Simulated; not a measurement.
# Ho2Cs2Se6Zn2, PBE: a self-consistent calculation at fixed positions

Program: an electronic-structure code (development build), plane waves with its own PAW datasets. The cell is strained, with displaced atoms. It was generated, and needn't be a real material.

## Input

Lengths are in Å, energies in eV and positions fractional. Keys for the starting density, mixing and convergence are left out.

```yaml
crystal:
  lattice:
    - [4.116616, 0.081306, -0.002684]
    - [1.902552, -7.837767, -0.202102]
    - [0.007087, -0.276687, -11.165638]
  atoms:
    - { symbol: Ho, position: [0.050033, 0.976298, 0.017923] }
    - { symbol: Ho, position: [0.009343, 0.983288, 0.49243] }
    - { symbol: Cs, position: [0.683765, 0.533037, 0.7683] }
    - { symbol: Cs, position: [0.277339, 0.466341, 0.237487] }
    - { symbol: Se, position: [0.400098, 0.241216, 0.958843] }
    - { symbol: Se, position: [0.678362, 0.739303, 0.451676] }
    - { symbol: Se, position: [0.651974, 0.728477, 0.087238] }
    - { symbol: Se, position: [0.319077, 0.244194, 0.570746] }
    - { symbol: Se, position: [0.074751, 0.919212, 0.740836] }
    - { symbol: Se, position: [0.897987, 0.133556, 0.233868] }
    - { symbol: Zn, position: [0.549014, 0.072987, 0.800488] }
    - { symbol: Zn, position: [0.530889, 0.889537, 0.246473] }
kpoints:
  mp_grid: { grid: [5, 3, 2], shift: [0.0, 0.0, 0.0] }
magnetization:
  spin_polarized: false
scf:
  occupations: { method: fermi_dirac }
  lower_state_search: "off"
hamiltonian:
  pseudopotentials: { kind: paw }
  xc: pbe
basis:
  ecutwfc: 420
```

## Result

- Free energy: -73441.8658 eV per cell, -6120.1555 eV per atom (its zero depends on the PAW datasets)
- Energy extrapolated to zero smearing: -73441.1331 eV per cell
- Valence electrons: 180
- k-points at the start of the run: 16
- Spin: not polarised

Electrons near each atom are the smooth valence density's integral over a sphere (radii in Å: Ho 1.40, Cs 1.40, Se 1.40, Zn 1.40). The spheres may overlap, only waves up to 11 Å⁻¹ are summed, and the values aren't ionic charges.

| Atom | Electrons |
|---|---|
| Ho 1 | 18.90 |
| Ho 2 | 18.89 |
| Cs 3 | 6.68 |
| Cs 4 | 6.71 |
| Se 5 | 15.10 |
| Se 6 | 15.04 |
| Se 7 | 15.18 |
| Se 8 | 14.87 |
| Se 9 | 15.10 |
| Se 10 | 15.01 |
| Zn 11 | 11.36 |
| Zn 12 | 11.28 |

Long-wave Fourier components of the smooth valence density, as its integral over the cell times exp(-iG·r), in electrons:

| h k l | d, Å | Re | Im |
|---|---|---|---|
| 0 0 1 | 11.155 | 5.40 | -5.89 |
| 0 1 0 | 7.866 | 63.9 | 2.94 |
| 0 1 1 | 6.587 | 14.8 | -1.71 |
| 0 1 -1 | 6.282 | -11.6 | -7.25 |
| 0 0 2 | 5.577 | 15.5 | -9.13 |
| 0 1 2 | 4.662 | 9.41 | 2.04 |
| 0 1 -2 | 4.446 | 4.89 | 1.24 |
| 1 0 0 | 4.019 | 2.76 | 3.27 |
| 1 1 0 | 3.942 | 2.01 | -1.93 |
| 0 2 0 | 3.933 | 1.61 | 0.51 |
| 1 0 -1 | 3.794 | -28.3 | 0.39 |
| 1 0 1 | 3.769 | 8.99 | -1.60 |
| 0 2 1 | 3.769 | -1.53 | 6.01 |
| 1 1 1 | 3.735 | -12.6 | 3.55 |

This state isn't known to be the ground state.
